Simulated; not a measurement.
# Ba2BiCeO6, r2SCAN: a self-consistent calculation at fixed positions

Program: an electronic-structure code (development build), plane waves with its own PAW datasets. The cell is a known structure type with other elements put in, at an estimated volume. It was generated, and needn't be a real material.

## Input

Lengths are in Å, energies in eV and positions fractional. Keys for the starting density, mixing and convergence are left out.

```yaml
crystal:
  lattice:
    - [0.0, 4.33977442, 4.33977442]
    - [4.33977442, 0.0, 4.33977442]
    - [4.33977442, 4.33977442, 0.0]
  atoms:
    - { symbol: Ba, position: [0.25, 0.25, 0.25] }
    - { symbol: Ba, position: [0.75, 0.75, 0.75] }
    - { symbol: Bi, position: [0.0, 0.0, 0.0] }
    - { symbol: Ce, position: [0.5, 0.5, 0.5] }
    - { symbol: O, position: [0.754, 0.246, 0.246] }
    - { symbol: O, position: [0.246, 0.754, 0.246] }
    - { symbol: O, position: [0.246, 0.754, 0.754] }
    - { symbol: O, position: [0.754, 0.246, 0.754] }
    - { symbol: O, position: [0.246, 0.246, 0.754] }
    - { symbol: O, position: [0.754, 0.754, 0.246] }
kpoints:
  mp_grid: { grid: [4, 4, 4], shift: [0.0, 0.0, 0.0] }
magnetization:
  spin_polarized: false
scf:
  occupations: { method: cold, width: 0.0109 }
  lower_state_search: standard
hamiltonian:
  pseudopotentials: { kind: paw }
  xc: r2scan
basis:
  ecutwfc: 500
```

## Result

- Free energy: -34351.8749 eV per cell, -3435.1875 eV per atom (its zero depends on the PAW datasets)
- Energy extrapolated to zero smearing: -34351.8750 eV per cell
- Valence electrons: 83
- k-points at the start of the run: 8
- Spin: not polarised

Electrons near each atom are the smooth valence density's integral over a sphere (radii in Å: Ba 1.40, Bi 1.40, Ce 1.40, O 0.95). The spheres may overlap, only waves up to 11 Å⁻¹ are summed, and the values aren't ionic charges.

| Atom | Electrons |
|---|---|
| Ba 1 | 7.31 |
| Ba 2 | 7.31 |
| Bi 3 | 13.12 |
| Ce 4 | 9.69 |
| O 5 | 5.71 |
| O 6 | 5.71 |
| O 7 | 5.71 |
| O 8 | 5.71 |
| O 9 | 5.71 |
| O 10 | 5.71 |

Long-wave Fourier components of the smooth valence density, as the integral over the cell of the density times exp(-iG·r), in electrons:

| h k l | d, Å | Re | Im |
|---|---|---|---|
| 0 0 1 | 5.011 | 4.05 | 0.00 |
| 0 1 0 | 5.011 | 4.05 | 0.00 |
| 1 0 0 | 5.011 | 4.05 | 0.00 |
| 1 1 1 | 5.011 | 4.05 | 0.00 |
| 0 1 1 | 4.340 | 17.3 | 0.00 |
| 1 0 1 | 4.340 | 17.3 | 0.00 |
| 1 1 0 | 4.340 | 17.3 | 0.00 |
| 0 1 -1 | 3.069 | 10.6 | 0.00 |
| 1 0 -1 | 3.069 | 10.6 | 0.00 |
| 1 1 2 | 3.069 | 10.6 | 0.00 |
| 1 2 1 | 3.069 | 10.6 | 0.00 |
| 1 -1 0 | 3.069 | 10.6 | 0.00 |
| 2 1 1 | 3.069 | 10.6 | 0.00 |
| 0 1 2 | 2.617 | 3.03 | 0.00 |

This state isn't known to be the ground state. Spin polarisation was switched off, and a magnetic state may lie much lower.
